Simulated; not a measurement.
# AuF5Ru, r2SCAN: a self-consistent calculation at fixed positions

Program: an electronic-structure code (development build), plane waves with its own PAW datasets. The cell is a known structure type with other elements put in, at an estimated volume. It was generated, and needn't be a real material.

## Input

Lengths are in Å, energies in eV and positions fractional. Keys for the starting density, mixing and convergence are left out.

```yaml
crystal:
  lattice:
    - [5.565682, 0.0, 0.0]
    - [0.032322, 5.005595, 0.0]
    - [-0.56823, -1.12325, 3.507847]
  atoms:
    - { symbol: Au, position: [0.0, 0.0, 0.0] }
    - { symbol: F, position: [0.1389, 0.2717, 0.8031] }
    - { symbol: F, position: [0.8611, 0.7283, 0.1969] }
    - { symbol: F, position: [0.5, 0.5, 0.5] }
    - { symbol: F, position: [0.686, 0.1416, 0.8871] }
    - { symbol: F, position: [0.314, 0.8584, 0.1129] }
    - { symbol: Ru, position: [0.5, 0.5, 0.0] }
kpoints:
  mp_grid: { grid: [4, 4, 5], shift: [0.5, 0.0, 0.5] }
magnetization:
  spin_polarized: false
scf:
  occupations: { method: fermi_dirac }
  lower_state_search: "off"
hamiltonian:
  pseudopotentials: { kind: paw }
  xc: r2scan
basis:
  ecutwfc: 500
```

## Result

- Free energy: -23097.0063 eV per cell, -3299.5723 eV per atom (its zero depends on the PAW datasets)
- Energy extrapolated to zero smearing: -23096.9311 eV per cell
- Valence electrons: 70
- k-points at the start of the run: 40
- Spin: not polarised

Electrons near each atom are the smooth valence density's integral over a sphere (radii in Å: Au 1.40, F 0.96, Ru 1.40). The spheres may overlap, only waves up to 11 Å⁻¹ are summed, and the values aren't ionic charges.

| Atom | Electrons |
|---|---|
| Au 1 | 18.32 |
| F 2 | 6.73 |
| F 3 | 6.73 |
| F 4 | 6.88 |
| F 5 | 6.79 |
| F 6 | 6.79 |
| Ru 7 | 15.41 |

Long-wave Fourier components of the smooth valence density, as its integral over the cell times exp(-iG·r), in electrons:

| h k l | d, Å | Re | Im |
|---|---|---|---|
| 1 0 0 | 5.496 | -0.52 | 0.00 |
| 0 1 0 | 4.767 | 2.56 | 0.00 |
| 1 -1 0 | 3.679 | 26.9 | 0.00 |
| 1 1 0 | 3.528 | 25.2 | 0.00 |
| 0 0 1 | 3.508 | 30.5 | 0.00 |
| 0 1 -1 | 3.356 | -3.62 | 0.00 |
| 1 0 -1 | 3.195 | 5.36 | 0.00 |
| 1 1 -1 | 3.033 | 17.5 | 0.00 |
| 1 0 1 | 2.765 | 7.44 | 0.00 |
| 2 0 0 | 2.748 | 15.9 | 0.00 |
| 1 -1 1 | 2.721 | -0.07 | 0.00 |
| 0 1 1 | 2.486 | 24.5 | 0.00 |
| 2 -1 0 | 2.425 | 7.71 | 0.00 |
| 1 -1 -1 | 2.389 | 15.3 | 0.00 |

This state isn't known to be the ground state.
